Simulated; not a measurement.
# Pb2IrBr2, a composed functional: a self-consistent calculation at fixed positions

Program: an electronic-structure code (development build), plane waves with its own PAW datasets. The cell is a stack of two films. It was generated, and needn't be a real material.

## Input

Lengths are in Å, energies in eV and positions fractional. Keys for the starting density, mixing and convergence are left out.

```yaml
crystal:
  lattice:
    - [3.636627, 0.028196, 0.069002]
    - [1.842731, 3.091032, 0.040148]
    - [0.237983, 0.022486, 12.372701]
  atoms:
    - { symbol: Pb, position: [0.367979, 0.633772, 0.114751] }
    - { symbol: Pb, position: [0.715832, 0.000381, 0.319861] }
    - { symbol: Ir, position: [0.184442, 0.838909, 0.510858] }
    - { symbol: Br, position: [0.525311, 0.184956, 0.655473] }
    - { symbol: Br, position: [0.834161, 0.503829, 0.914997] }
kpoints:
  mp_grid: { grid: [6, 6, 2], shift: [0.0, 0.5, 0.0] }
magnetization:
  spin_polarized: false
scf:
  occupations: { method: fermi_dirac, width: 0.0285 }
  lower_state_search: "off"
hamiltonian:
  pseudopotentials: { kind: paw }
  xc: { exchange: { b88: 0.52, rpbe: 0.48 }, correlation: pbe }
basis:
  ecutwfc: 420
```

## Result

- Free energy: -41417.7544 eV per cell, -8283.5509 eV per atom (its zero depends on the PAW datasets)
- Energy extrapolated to zero smearing: -41417.7439 eV per cell
- Valence electrons: 59
- k-points at the start of the run: 36
- Spin: not polarised

Electrons near each atom are the smooth valence density's integral over a sphere (radii in Å: Pb 1.40, Ir 1.40, Br 1.40). The spheres may overlap, only waves up to 11 Å⁻¹ are summed, and the values aren't ionic charges.

| Atom | Electrons |
|---|---|
| Pb 1 | 11.93 |
| Pb 2 | 12.00 |
| Ir 3 | 15.53 |
| Br 4 | 5.99 |
| Br 5 | 6.00 |

Long-wave Fourier components of the smooth valence density, as its integral over the cell times exp(-iG·r), in electrons:

| h k l | d, Å | Re | Im |
|---|---|---|---|
| 0 0 1 | 12.366 | -9.98 | -10.9 |
| 0 0 2 | 6.183 | 9.38 | -4.68 |
| 0 0 3 | 4.122 | -4.35 | 2.35 |
| 1 1 0 | 3.151 | 14.0 | 6.35 |
| 1 0 0 | 3.108 | -4.11 | -4.42 |
| 0 0 4 | 3.091 | -2.72 | -7.36 |
| 1 1 1 | 3.079 | 1.27 | -9.82 |
| 0 1 0 | 3.077 | 6.18 | 11.7 |
| 1 0 1 | 3.037 | -2.37 | 7.27 |
| 1 1 -1 | 3.028 | -10.2 | -1.21 |
| 1 0 -1 | 2.993 | -6.26 | 0.27 |
| 0 1 1 | 2.988 | -9.98 | -6.39 |
| 0 1 -1 | 2.983 | -20.2 | 0.88 |
| 1 1 2 | 2.848 | 9.14 | -17.7 |

This state isn't known to be the ground state.
